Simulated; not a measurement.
# NiSnTh, HSE06: a self-consistent calculation at fixed positions

Program: an electronic-structure code (development build), plane waves with its own PAW datasets. The cell is strained, with displaced atoms. It was generated, and needn't be a real material.

## Input

Lengths are in Å, energies in eV and positions fractional. Keys for the starting density, mixing and convergence are left out.

```yaml
crystal:
  lattice:
    - [0.000123, 3.212899, 3.212059]
    - [3.211845, 0.000122, 3.21206]
    - [3.213222, 3.214277, -0.001255]
  atoms:
    - { symbol: Ni, position: [0.993262, 0.006682, 0.006693] }
    - { symbol: Sn, position: [0.255184, 0.240301, 0.24379] }
    - { symbol: Th, position: [0.758504, 0.760097, 0.730852] }
kpoints:
  mp_grid: { grid: [3, 3, 3], shift: [0, 0, 0] }
magnetization:
  spin_polarized: false
scf:
  occupations: { method: fermi_dirac }
hamiltonian:
  pseudopotentials: { kind: paw }
  xc: hse06
basis:
  ecutwfc: 420
```

## Result

The hybrid ran on the mesh above. Its free energy and density were then corrected to a 5×5×5 mesh, by adding the change that a PBE run showed between the two meshes.

- Free energy: -25104.2546 eV per cell, -8368.0849 eV per atom (its zero depends on the PAW datasets)
- Valence electrons: 44
- k-points at the start of the run: 14
- Spin: not polarised

Electrons near each atom are the smooth valence density's integral over a sphere (radii in Å: Ni 1.38, Sn 1.40, Th 1.40). The spheres may overlap, only waves up to 11 Å⁻¹ are summed, and the values aren't ionic charges.

| Atom | Electrons |
|---|---|
| Ni 1 | 17.95 |
| Sn 2 | 12.49 |
| Th 3 | 8.59 |

Long-wave Fourier components of the smooth valence density, as its integral over the cell times exp(-iG·r), in electrons:

| h k l | d, Å | Re | Im |
|---|---|---|---|
| 0 0 1 | 3.712 | 14.7 | -4.86 |
| 1 1 1 | 3.709 | 14.4 | 3.53 |
| 0 1 0 | 3.709 | 16.0 | -4.79 |
| 1 0 0 | 3.709 | 15.0 | -3.53 |
| 1 0 1 | 3.213 | 1.18 | -0.34 |
| 1 1 0 | 3.213 | 1.21 | 0.26 |
| 0 1 1 | 3.212 | 1.17 | -2.30 |
| 1 1 2 | 2.272 | 19.3 | -0.12 |
| 0 1 -1 | 2.272 | 19.4 | -0.18 |
| 1 0 -1 | 2.272 | 19.3 | 0.25 |
| 2 1 1 | 2.272 | 19.4 | 0.13 |
| 1 -1 0 | 2.271 | 19.3 | 0.43 |
| 1 2 1 | 2.271 | 19.3 | -0.30 |
| 1 0 2 | 1.938 | 10.1 | 3.68 |

This state isn't known to be the ground state.
